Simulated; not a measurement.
# Hg6S4Cl4, r2SCAN: a self-consistent calculation at fixed positions

Program: an electronic-structure code (development build), plane waves with its own PAW datasets. The cell is a slab in vacuum. It was generated, and needn't be a real material.

## Input

Lengths are in Å, energies in eV and positions fractional. Keys for the starting density, mixing and convergence are left out.

```yaml
crystal:
  lattice:
    - [7.525117, 0.0, 0.0]
    - [-2.270167, -7.237325, 0.0]
    - [0.0, 0.0, 22.23250367]
  atoms:
    - { symbol: Hg, position: [0.330643, 0.144368, 0.40354682] }
    - { symbol: Hg, position: [0.799744, 0.692239, 0.38232311] }
    - { symbol: Hg, position: [0.91918, 0.090307, 0.47917614] }
    - { symbol: Hg, position: [0.211944, 0.78012, 0.5936852] }
    - { symbol: Hg, position: [0.118447, 0.476988, 0.40228885] }
    - { symbol: Hg, position: [0.769255, 0.643591, 0.53281443] }
    - { symbol: S, position: [0.214256, 0.322221, 0.48168435] }
    - { symbol: S, position: [0.45416, 0.076585, 0.59103409] }
    - { symbol: S, position: [0.931032, 0.526794, 0.60563001] }
    - { symbol: S, position: [0.653889, 0.808155, 0.46613316] }
    - { symbol: Cl, position: [0.461957, 0.568785, 0.61767689] }
    - { symbol: Cl, position: [0.73045, 0.311179, 0.45917802] }
    - { symbol: Cl, position: [0.940989, 0.031666, 0.60831984] }
    - { symbol: Cl, position: [0.163472, 0.806835, 0.46892999] }
kpoints:
  mp_grid: { grid: [3, 3, 1], shift: [0.5, 0.5, 0.0] }
magnetization:
  spin_polarized: false
scf:
  occupations: { method: fermi_dirac, width: 0.1467 }
  lower_state_search: "off"
hamiltonian:
  pseudopotentials: { kind: paw }
  xc: r2scan
efield:
  axis: 3
  dipole_correction: true
basis:
  ecutwfc: 500
```

## Result

- Free energy: -90922.4508 eV per cell, -6494.4608 eV per atom (its zero depends on the PAW datasets)
- Energy extrapolated to zero smearing: -90922.0220 eV per cell
- Valence electrons: 172
- k-points at the start of the run: 5
- Spin: not polarised

Electrons near each atom are the smooth valence density's integral over a sphere (radii in Å: Hg 1.40, S 1.32, Cl 1.28). The spheres may overlap, only waves up to 11 Å⁻¹ are summed, and the values aren't ionic charges.

| Atom | Electrons |
|---|---|
| Hg 1 | 18.45 |
| Hg 2 | 18.50 |
| Hg 3 | 18.61 |
| Hg 4 | 18.54 |
| Hg 5 | 18.52 |
| Hg 6 | 18.71 |
| S 7 | 5.30 |
| S 8 | 4.90 |
| S 9 | 5.18 |
| S 10 | 5.40 |
| Cl 11 | 6.06 |
| Cl 12 | 6.21 |
| Cl 13 | 6.05 |
| Cl 14 | 6.18 |

Long-wave Fourier components of the smooth valence density, as its integral over the cell times exp(-iG·r), in electrons:

| h k l | d, Å | Re | Im |
|---|---|---|---|
| 0 0 1 | 22.233 | -148 | -12.6 |
| 0 0 2 | 11.116 | 86.7 | 20.2 |
| 0 0 3 | 7.411 | -17.1 | -20.6 |
| 0 1 0 | 7.237 | -6.43 | 22.5 |
| 1 0 0 | 7.180 | 32.7 | -0.01 |
| 0 1 1 | 6.882 | -8.80 | -12.2 |
| 0 1 -1 | 6.882 | 15.6 | -22.8 |
| 1 0 1 | 6.833 | -26.6 | -8.32 |
| 1 0 -1 | 6.833 | -31.9 | 3.38 |
| 1 -1 0 | 6.089 | 14.1 | -17.5 |
| 0 1 2 | 6.065 | 26.3 | -1.58 |
| 0 1 -2 | 6.065 | -18.6 | 12.4 |
| 1 0 2 | 6.031 | 18.4 | 18.5 |
| 1 0 -2 | 6.031 | 22.7 | 0.36 |

This state isn't known to be the ground state.
